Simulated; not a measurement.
# Se2Pd2, RPBE with spin-orbit coupling: a self-consistent calculation at fixed positions

Program: an electronic-structure code (development build), plane waves with its own PAW datasets. The cell is a known structure type with other elements put in, then strained and with its atoms displaced. It was generated, and needn't be a real material.

## Input

Lengths are in Å, energies in eV and positions fractional. Keys for the starting density, mixing and convergence are left out.

```yaml
crystal:
  lattice:
    - [-0.065051, 3.496716, -0.01189]
    - [3.930628, -1.822546, -0.146029]
    - [1.832488, -0.011173, -5.731369]
  atoms:
    - { symbol: Se, position: [0.17005, 0.326137, 0.26712] }
    - { symbol: Se, position: [0.858702, 0.68667, 0.728555] }
    - { symbol: Pd, position: [0.481064, 0.984543, 0.498604] }
    - { symbol: Pd, position: [0.000249, 0.008396, 0.001072] }
kpoints:
  mp_grid: { grid: [6, 5, 3], shift: [0.0, 0.0, 0.0] }
magnetization:
  noncollinear: true
  spin_orbit: true
scf:
  occupations: { method: cold, width: 0.0121 }
hamiltonian:
  pseudopotentials: { kind: paw_fr }
  xc: rpbe
basis:
  ecutwfc: 420
```

## Result

- Free energy: -24915.2470 eV per cell, -6228.8117 eV per atom (its zero depends on the PAW datasets)
- Energy extrapolated to zero smearing: -24915.2469 eV per cell
- Valence electrons: 68
- k-points at the start of the run: 46
- Spin: spinor wavefunctions, with every site's spin moment under 0.01 μB

Electrons near each atom are the smooth valence density's integral over a sphere (radii in Å: Se 1.40, Pd 1.40). The spheres may overlap, only waves up to 11 Å⁻¹ are summed, and the values aren't ionic charges.

| Atom | Electrons |
|---|---|
| Se 1 | 15.31 |
| Se 2 | 15.41 |
| Pd 3 | 17.80 |
| Pd 4 | 17.28 |

Long-wave Fourier components of the smooth valence density, as the integral over the cell of the density times exp(-iG·r), in electrons:

| h k l | d, Å | Re | Im |
|---|---|---|---|
| 0 0 1 | 5.655 | -3.40 | -0.29 |
| 0 1 1 | 3.707 | -20.5 | -1.65 |
| 0 1 0 | 3.665 | 16.2 | 0.99 |
| 1 -1 0 | 3.203 | 11.6 | -0.24 |
| 1 0 0 | 3.109 | 12.4 | -2.57 |
| 1 -1 -1 | 2.972 | 3.45 | 2.09 |
| 1 0 1 | 2.919 | 3.77 | 2.81 |
| 0 0 2 | 2.828 | 1.89 | -0.52 |
| 0 1 2 | 2.736 | 34.1 | 0.33 |
| 0 1 -1 | 2.685 | 19.2 | -2.47 |
| 1 -1 1 | 2.632 | 36.4 | 0.23 |
| 1 0 -1 | 2.564 | 34.8 | -0.32 |
| 1 -1 -2 | 2.285 | -5.16 | 0.92 |
| 1 0 2 | 2.272 | -5.91 | -0.95 |

This state isn't known to be the ground state.
